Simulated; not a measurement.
# AuSe2Ru2, a composed functional: a self-consistent calculation at fixed positions

Program: an electronic-structure code (development build), plane waves with its own PAW datasets. The cell is a known structure type with other elements put in, at an estimated volume. It was generated, and needn't be a real material.

## Input

Lengths are in Å, energies in eV and positions fractional. Keys for the starting density, mixing and convergence are left out.

```yaml
crystal:
  lattice:
    - [0.0, 3.801318, 0.0]
    - [3.801318, 0.0, 0.0]
    - [1.900659, 1.900659, -6.667287]
  atoms:
    - { symbol: Au, position: [0.0, 0.0, 0.0], spin: 0.0 }
    - { symbol: Se, position: [0.3537, 0.3537, 0.2926], spin: 0.0 }
    - { symbol: Se, position: [0.6463, 0.6463, 0.7074], spin: 0.0 }
    - { symbol: Ru, position: [0.75, 0.25, 0.5], spin: 2.0 }
    - { symbol: Ru, position: [0.25, 0.75, 0.5], spin: 2.0 }
kpoints:
  mp_grid: { grid: [3, 3, 2], shift: [0, 0, 0] }
magnetization:
  spin_polarized: true
scf:
  occupations: { method: cold, width: 0.076 }
hamiltonian:
  pseudopotentials: { kind: paw }
  xc:
    exchange: pbe
    correlation: pbe
    exx: { coeff: 0.264, omega: 0.298 }
basis:
  ecutwfc: 420
```

## Result

The hybrid ran on the mesh above. Its free energy and density were then corrected to a 5×5×3 mesh, by adding the change that a PBE run showed between the two meshes.

- Free energy: -35853.3165 eV per cell, -7170.6633 eV per atom (its zero depends on the PAW datasets)
- Valence electrons: 83
- k-points at the start of the run: 8
- Spin: collinear
- Total spin moment of the cell: about 0.1 μB

Electrons near each atom are the smooth valence density's integral over a sphere (radii in Å: Au 1.40, Se 1.40, Ru 1.40). The spheres may overlap, only waves up to 11 Å⁻¹ are summed, and the values aren't ionic charges. The spin moments are the program's own, from other spheres that don't overlap.

| Atom | Electrons | Spin moment, μB |
|---|---|---|
| Au 1 | 17.62 | 0.05 |
| Se 2 | 15.53 | 0.00 |
| Se 3 | 15.53 | 0.00 |
| Ru 4 | 15.71 | 0.01 |
| Ru 5 | 15.71 | 0.01 |

Long-wave Fourier components of the smooth valence density, as its integral over the cell times exp(-iG·r), in electrons:

| h k l | d, Å | Re | Im |
|---|---|---|---|
| 0 0 1 | 6.667 | -19.2 | 0.00 |
| 0 1 0 | 3.656 | -0.99 | 0.00 |
| 0 1 1 | 3.656 | -0.99 | 0.00 |
| 1 0 0 | 3.656 | -0.99 | 0.00 |
| 1 0 1 | 3.656 | -0.99 | 0.00 |
| 0 0 2 | 3.334 | 14.2 | 0.00 |
| 0 1 -1 | 2.889 | 30.9 | 0.00 |
| 1 0 -1 | 2.889 | 30.9 | 0.00 |
| 0 1 2 | 2.889 | 30.9 | 0.00 |
| 1 0 2 | 2.889 | 30.9 | 0.00 |
| 1 1 1 | 2.688 | 13.3 | 0.00 |
| 1 -1 0 | 2.688 | 13.3 | 0.00 |
| 1 1 0 | 2.493 | 20.7 | 0.00 |
| 1 1 2 | 2.493 | 20.7 | 0.00 |

This state isn't known to be the ground state.
